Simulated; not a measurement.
# In5CoHo, PBE: a self-consistent calculation at fixed positions

Program: an electronic-structure code (development build), plane waves with its own PAW datasets. The cell is strained, with displaced atoms. It was generated, and needn't be a real material.

## Input

Lengths are in Å, energies in eV and positions fractional. Keys for the starting density, mixing and convergence are left out.

```yaml
crystal:
  lattice:
    - [4.506326, 0.043279, 0.039943]
    - [0.043279, 4.516562, -0.009374]
    - [0.065102, -0.015278, 7.354078]
  atoms:
    - { symbol: In, position: [0.054613, 0.53266, 0.313484], spin: 0.0 }
    - { symbol: In, position: [0.467437, 0.000193, 0.317944], spin: 0.0 }
    - { symbol: In, position: [0.015091, 0.492158, 0.739741], spin: 0.0 }
    - { symbol: In, position: [0.571443, 0.053939, 0.69995], spin: 0.0 }
    - { symbol: Co, position: [0.949084, 0.006639, 0.458381], spin: 3.0 }
    - { symbol: In, position: [0.497457, 0.540843, 0.011898], spin: 0.0 }
    - { symbol: Ho, position: [0.983623, 0.029964, 0.995222], spin: -4.0 }
kpoints:
  mp_grid: { grid: [4, 4, 3], shift: [0.5, 0.5, 0.5] }
magnetization:
  spin_polarized: true
scf:
  occupations: { method: fermi_dirac }
hamiltonian:
  pseudopotentials: { kind: paw }
  xc: pbe
basis:
  ecutwfc: 420
```

## Result

- Free energy: -44434.7086 eV per cell, -6347.8155 eV per atom (its zero depends on the PAW datasets)
- Energy extrapolated to zero smearing: -44434.6134 eV per cell
- Valence electrons: 103
- k-points at the start of the run: 24
- Spin: collinear
- Total spin moment of the cell: about -3.5 μB

Electrons near each atom are the smooth valence density's integral over a sphere (radii in Å: In 1.40, Co 1.39, Ho 1.40). The spheres may overlap, only waves up to 11 Å⁻¹ are summed, and the values aren't ionic charges. The spin moments are the program's own, from other spheres that don't overlap.

| Atom | Electrons | Spin moment, μB |
|---|---|---|
| In 1 | 11.65 | 0.00 |
| In 2 | 11.70 | 0.00 |
| In 3 | 11.58 | 0.01 |
| In 4 | 11.63 | 0.00 |
| Co 5 | 16.86 | -0.04 |
| In 6 | 11.59 | 0.01 |
| Ho 7 | 19.05 | -3.49 |

Long-wave Fourier components of the smooth valence density, as its integral over the cell times exp(-iG·r), in electrons:

| h k l | d, Å | Re | Im |
|---|---|---|---|
| 0 0 1 | 7.353 | 1.52 | -3.11 |
| 0 1 0 | 4.516 | 21.4 | -3.02 |
| 1 0 0 | 4.505 | 21.4 | 4.29 |
| 1 0 1 | 3.872 | -10.5 | -2.92 |
| 0 1 -1 | 3.856 | -14.6 | 3.69 |
| 0 1 1 | 3.841 | -4.31 | -3.36 |
| 1 0 -1 | 3.811 | 2.09 | -1.19 |
| 0 0 2 | 3.677 | 8.18 | 13.3 |
| 1 1 0 | 3.221 | 6.10 | 9.10 |
| 1 -1 0 | 3.159 | 1.88 | 12.2 |
| 1 1 1 | 2.960 | 14.1 | -12.0 |
| 1 1 -1 | 2.940 | 18.7 | -5.58 |
| 1 -1 1 | 2.919 | 15.9 | -2.68 |
| 1 -1 -1 | 2.886 | 17.9 | 5.51 |

This state isn't known to be the ground state. An open f shell has many self-consistent states, and a run often ends in a higher one.
